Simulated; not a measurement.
# S4Ce4F4, r2SCAN +U: a self-consistent calculation at fixed positions

Program: an electronic-structure code (development build), plane waves with its own PAW datasets. The cell is strained, with displaced atoms. It was generated, and needn't be a real material.

## Input

Lengths are in Å, energies in eV and positions fractional. Keys for the starting density, mixing and convergence are left out.

```yaml
crystal:
  lattice:
    - [8.020403, -0.089063, -0.056338]
    - [-0.044532, 4.034526, -0.053255]
    - [-0.049012, -0.09266, 6.968677]
  atoms:
    - { symbol: S, position: [0.123677, 0.249477, 0.652567] }
    - { symbol: S, position: [0.623009, 0.244682, 0.647485] }
    - { symbol: S, position: [0.376147, 0.744237, 0.35148] }
    - { symbol: S, position: [0.880282, 0.742511, 0.352063] }
    - { symbol: Ce, position: [0.121359, 0.25054, 0.234218] }
    - { symbol: Ce, position: [0.624526, 0.273504, 0.223544] }
    - { symbol: Ce, position: [0.371974, 0.744115, 0.765645] }
    - { symbol: Ce, position: [0.878247, 0.752298, 0.773734] }
    - { symbol: F, position: [0.375347, 0.252058, 0.999633] }
    - { symbol: F, position: [0.876534, 0.244516, 0.993871] }
    - { symbol: F, position: [0.124579, 0.751983, 0.999] }
    - { symbol: F, position: [0.621682, 0.755899, 0.995473] }
kpoints:
  mp_grid: { grid: [3, 5, 3], shift: [0.5, 0.5, 0.0] }
magnetization:
  spin_polarized: false
scf:
  occupations: { method: fermi_dirac }
hamiltonian:
  pseudopotentials: { kind: paw }
  xc: r2scan
  hubbard:
    projectors: all-electron-ortho-atomic
    sites: [{ species: Ce, l: f, u_eff: 5.24 }]
basis:
  ecutwfc: 500
```

## Result

- Free energy: -33240.5508 eV per cell, -2770.0459 eV per atom (its zero depends on the PAW datasets)
- Energy extrapolated to zero smearing: -33240.3021 eV per cell
- Valence electrons: 100
- k-points at the start of the run: 23
- Spin: not polarised

Electrons near each atom are the smooth valence density's integral over a sphere (radii in Å: S 1.32, Ce 1.40, F 0.96). The spheres may overlap, only waves up to 11 Å⁻¹ are summed, and the values aren't ionic charges.

| Atom | Electrons |
|---|---|
| S 1 | 5.46 |
| S 2 | 5.43 |
| S 3 | 5.45 |
| S 4 | 5.44 |
| Ce 5 | 9.16 |
| Ce 6 | 9.16 |
| Ce 7 | 9.16 |
| Ce 8 | 9.16 |
| F 9 | 6.75 |
| F 10 | 6.76 |
| F 11 | 6.75 |
| F 12 | 6.75 |

Eigenvalues of the Hubbard occupation matrices (for one spin):

- Ce 5 4f: 0.00 0.01 0.01 0.01 0.01 0.01 0.50
- Ce 6 4f: 0.00 0.01 0.01 0.01 0.01 0.01 0.51
- Ce 7 4f: 0.00 0.01 0.01 0.01 0.01 0.01 0.49
- Ce 8 4f: 0.00 0.01 0.01 0.01 0.01 0.01 0.50

Long-wave Fourier components of the smooth valence density, as the integral over the cell of the density times exp(-iG·r), in electrons:

| h k l | d, Å | Re | Im |
|---|---|---|---|
| 1 0 0 | 8.018 | 0.46 | -0.39 |
| 0 0 1 | 6.966 | 19.2 | 0.61 |
| 1 0 -1 | 5.297 | -0.14 | 0.42 |
| 1 0 1 | 5.221 | 0.00 | 0.56 |
| 0 1 0 | 4.033 | -0.93 | 0.05 |
| 2 0 0 | 4.009 | 1.28 | -0.02 |
| 1 -1 0 | 3.636 | 0.47 | -0.06 |
| 1 1 0 | 3.571 | 1.13 | -0.01 |
| 0 1 -1 | 3.531 | 11.9 | -1.24 |
| 2 0 -1 | 3.497 | 11.7 | 0.21 |
| 0 0 2 | 3.483 | -2.52 | 0.73 |
| 2 0 1 | 3.453 | -11.1 | -0.52 |
| 0 1 1 | 3.450 | -10.8 | 0.91 |
| 1 -1 1 | 3.247 | -0.60 | -0.53 |

This state isn't known to be the ground state. Spin polarisation was switched off, and a magnetic state may lie much lower.
